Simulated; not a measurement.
# Ti4O11CBa4, PBE: a self-consistent calculation at fixed positions

Program: an electronic-structure code (development build), plane waves with its own PAW datasets. The cell is a crystal's, with a point defect. It was generated, and needn't be a real material.

## Input

Lengths are in Å, energies in eV and positions fractional. Keys for the starting density, mixing and convergence are left out.

```yaml
crystal:
  lattice:
    - [3.97853185, 3.97853185, 0.0]
    - [-3.97853185, 3.97853185, 0.0]
    - [0.0, 0.0, 7.95706371]
  atoms:
    - { symbol: Ti, position: [0.0, 0.0, 0.0] }
    - { symbol: Ti, position: [0.0, 0.0, 0.5] }
    - { symbol: Ti, position: [0.5, 0.5, 0.0] }
    - { symbol: Ti, position: [0.5, 0.5, 0.5] }
    - { symbol: O, position: [0.25, 0.75, 0.0] }
    - { symbol: O, position: [0.25, 0.75, 0.5] }
    - { symbol: O, position: [0.75, 0.25, 0.0] }
    - { symbol: O, position: [0.75, 0.25, 0.5] }
    - { symbol: O, position: [0.25, 0.25, 0.0] }
    - { symbol: O, position: [0.25, 0.25, 0.5] }
    - { symbol: O, position: [0.75, 0.75, 0.0] }
    - { symbol: O, position: [0.75, 0.75, 0.5] }
    - { symbol: O, position: [0.0, 0.0, 0.25] }
    - { symbol: O, position: [0.0, 0.0, 0.75] }
    - { symbol: O, position: [0.5, 0.5, 0.25] }
    - { symbol: C, position: [0.5, 0.5, 0.75], spin: 1.0 }
    - { symbol: Ba, position: [0.5, 0.0, 0.25] }
    - { symbol: Ba, position: [0.5, 0.0, 0.75] }
    - { symbol: Ba, position: [0.0, 0.5, 0.25] }
    - { symbol: Ba, position: [0.0, 0.5, 0.75] }
kpoints:
  mp_grid: { grid: [3, 3, 3], shift: [0.5, 0.5, 0.0] }
magnetization:
  spin_polarized: true
scf:
  occupations: { method: fermi_dirac }
hamiltonian:
  pseudopotentials: { kind: paw }
  xc: pbe
basis:
  ecutwfc: 420
total_charge: -1
```

## Result

- Free energy: -40303.5418 eV per cell, -2015.1771 eV per atom (its zero depends on the PAW datasets)
- Energy extrapolated to zero smearing: -40303.4970 eV per cell
- Valence electrons: 159
- k-points at the start of the run: 6
- Spin: collinear
- Total spin moment of the cell: about 0.9 μB

Electrons near each atom are the smooth valence density's integral over a sphere (radii in Å: Ti 1.40, O 0.95, C 1.06, Ba 1.40). The spheres may overlap, only waves up to 11 Å⁻¹ are summed, and the values aren't ionic charges. The spin moments are the program's own, from other spheres that don't overlap.

| Atom | Electrons | Spin moment, μB |
|---|---|---|
| Ti 1 | 11.84 | -0.01 |
| Ti 2 | 11.84 | -0.01 |
| Ti 3 | 11.96 | 0.02 |
| Ti 4 | 11.96 | 0.02 |
| O 5 | 5.73 | 0.02 |
| O 6 | 5.73 | 0.02 |
| O 7 | 5.73 | 0.02 |
| O 8 | 5.73 | 0.02 |
| O 9 | 5.73 | 0.02 |
| O 10 | 5.73 | 0.02 |
| O 11 | 5.73 | 0.02 |
| O 12 | 5.73 | 0.02 |
| O 13 | 5.73 | 0.01 |
| O 14 | 5.73 | 0.01 |
| O 15 | 5.74 | 0.01 |
| C 16 | 3.80 | 0.40 |
| Ba 17 | 7.49 | 0.00 |
| Ba 18 | 7.51 | 0.02 |
| Ba 19 | 7.49 | 0.00 |
| Ba 20 | 7.51 | 0.02 |

Long-wave Fourier components of the smooth valence density, as its integral over the cell times exp(-iG·r), in electrons:

| h k l | d, Å | Re | Im |
|---|---|---|---|
| 0 0 1 | 7.957 | 0.00 | -1.97 |
| 0 1 0 | 5.627 | 1.92 | 0.00 |
| 1 0 0 | 5.627 | 1.92 | 0.00 |
| 0 1 1 | 4.594 | 0.00 | 2.03 |
| 0 1 -1 | 4.594 | 0.00 | -2.03 |
| 1 0 1 | 4.594 | 0.00 | 2.03 |
| 1 0 -1 | 4.594 | 0.00 | -2.03 |
| 0 0 2 | 3.978 | 36.2 | 0.00 |
| 1 -1 0 | 3.978 | 32.2 | 0.00 |
| 1 1 0 | 3.978 | 32.2 | 0.00 |
| 1 -1 1 | 3.558 | 0.00 | -2.06 |
| 1 -1 -1 | 3.558 | 0.00 | 2.06 |
| 1 1 1 | 3.558 | 0.00 | -2.06 |
| 1 1 -1 | 3.558 | 0.00 | 2.06 |

This state isn't known to be the ground state.
